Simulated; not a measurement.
# C, r2SCAN: a self-consistent calculation at fixed positions

Program: an electronic-structure code (development build), plane waves with its own PAW datasets. The system is an isolated atom, molecule or cluster in a periodic box.

## Input

Lengths are in Å, energies in eV and positions fractional. Keys for the starting density, mixing and convergence are left out.

```yaml
crystal:
  lattice:
    - [8.158933, 0.0, 0.0]
    - [0.0, 7.939264, 0.0]
    - [0.0, 0.0, 7.903935]
  atoms:
    - { symbol: C, position: [0.5, 0.5, 0.5], spin: 2.0 }
kpoints:
  mp_grid: { grid: [1, 1, 1], shift: [0.0, 0.0, 0.0] }
magnetization:
  spin_polarized: true
scf:
  occupations: { method: gaussian, width: 0.1069 }
hamiltonian:
  pseudopotentials: { kind: paw }
  xc: r2scan
basis:
  ecutwfc: 500
```

## Result

- Free energy: -244.0532 eV per cell, -244.0532 eV per atom (its zero depends on the PAW datasets)
- Energy extrapolated to zero smearing: -244.0532 eV per cell
- Valence electrons: 4
- k-points at the start of the run: 1 (the crystal's symmetry wasn't imposed)
- Spin: collinear
- Total spin moment of the cell: about 2.0 μB

Electrons near each atom are the smooth valence density's integral over a sphere (radii in Å: C 1.06). The spheres may overlap, only waves up to 11 Å⁻¹ are summed, and the values aren't ionic charges. The spin moments are the program's own, from other spheres that don't overlap.

| Atom | Electrons | Spin moment, μB |
|---|---|---|
| C 1 | 2.90 | 2.00 |

Long-wave Fourier components of the smooth valence density, as its integral over the cell times exp(-iG·r), in electrons:

| h k l | d, Å | Re | Im |
|---|---|---|---|
| 1 0 0 | 8.159 | -3.64 | 0.00 |
| 0 1 0 | 7.939 | -3.63 | 0.00 |
| 0 0 1 | 7.904 | -3.62 | 0.00 |
| 1 1 0 | 5.690 | 3.38 | 0.00 |
| 1 -1 0 | 5.690 | 3.25 | 0.00 |
| 1 0 1 | 5.677 | 3.24 | 0.00 |
| 1 0 -1 | 5.677 | 3.36 | 0.00 |
| 0 1 1 | 5.601 | 3.22 | 0.00 |
| 0 1 -1 | 5.601 | 3.38 | 0.00 |
| 1 1 1 | 4.618 | -2.95 | 0.00 |
| 1 1 -1 | 4.618 | -3.20 | 0.00 |
| 1 -1 1 | 4.618 | -2.97 | 0.00 |
| 1 -1 -1 | 4.618 | -2.94 | 0.00 |
| 2 0 0 | 4.080 | 2.77 | 0.00 |

This state isn't known to be the ground state.
